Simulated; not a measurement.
# SnCd3N, a composed functional: a self-consistent calculation at fixed positions

Program: an electronic-structure code (development build), plane waves with its own PAW datasets. The cell is a known structure type with other elements put in, then strained and with its atoms displaced. It was generated, and needn't be a real material.

## Input

Lengths are in Å, energies in eV and positions fractional. Keys for the starting density, mixing and convergence are left out.

```yaml
crystal:
  lattice:
    - [4.609223, -0.00165, 0.016713]
    - [-0.00165, 4.638844, 0.01506]
    - [0.016713, 0.01506, 4.602925]
  atoms:
    - { symbol: Sn, position: [0.056454, 0.973489, 0.96812] }
    - { symbol: Cd, position: [0.009215, 0.455482, 0.501342] }
    - { symbol: Cd, position: [0.516899, 0.971855, 0.512043] }
    - { symbol: Cd, position: [0.558917, 0.510562, 0.011224] }
    - { symbol: "N", position: [0.483435, 0.469826, 0.533315] }
kpoints:
  mp_grid: { grid: [4, 4, 4], shift: [0.5, 0.0, 0.5] }
magnetization:
  spin_polarized: false
scf:
  occupations: { method: fermi_dirac }
  lower_state_search: "off"
hamiltonian:
  pseudopotentials: { kind: paw }
  xc: { exchange: r2scan, correlation: pbe }
basis:
  ecutwfc: 500
```

## Result

- Free energy: -31224.4963 eV per cell, -6244.8993 eV per atom (its zero depends on the PAW datasets)
- Energy extrapolated to zero smearing: -31224.4585 eV per cell
- Valence electrons: 79
- k-points at the start of the run: 32
- Spin: not polarised

Electrons near each atom are the smooth valence density's integral over a sphere (radii in Å: Sn 1.40, Cd 1.40, N 1.02). The spheres may overlap, only waves up to 11 Å⁻¹ are summed, and the values aren't ionic charges.

| Atom | Electrons |
|---|---|
| Sn 1 | 12.22 |
| Cd 2 | 18.72 |
| Cd 3 | 18.69 |
| Cd 4 | 18.70 |
| N 5 | 4.75 |

Long-wave Fourier components of the smooth valence density, as its integral over the cell times exp(-iG·r), in electrons:

| h k l | d, Å | Re | Im |
|---|---|---|---|
| 0 1 0 | 4.639 | -9.72 | 0.43 |
| 1 0 0 | 4.609 | -9.53 | 2.59 |
| 0 0 1 | 4.603 | -10.2 | 3.28 |
| 0 1 1 | 3.278 | -2.64 | 7.43 |
| 1 -1 0 | 3.271 | -2.21 | -0.26 |
| 1 0 1 | 3.269 | -0.74 | 2.71 |
| 1 1 0 | 3.268 | -3.01 | -10.7 |
| 0 1 -1 | 3.257 | -2.19 | 1.58 |
| 1 0 -1 | 3.245 | -2.61 | 1.02 |
| 1 1 1 | 2.677 | 39.5 | -3.66 |
| 1 -1 1 | 2.667 | 38.6 | -14.4 |
| 1 -1 -1 | 2.666 | 38.1 | -14.6 |
| 1 1 -1 | 2.653 | 39.6 | -4.06 |
| 0 2 0 | 2.319 | 38.7 | 11.2 |

This state isn't known to be the ground state.
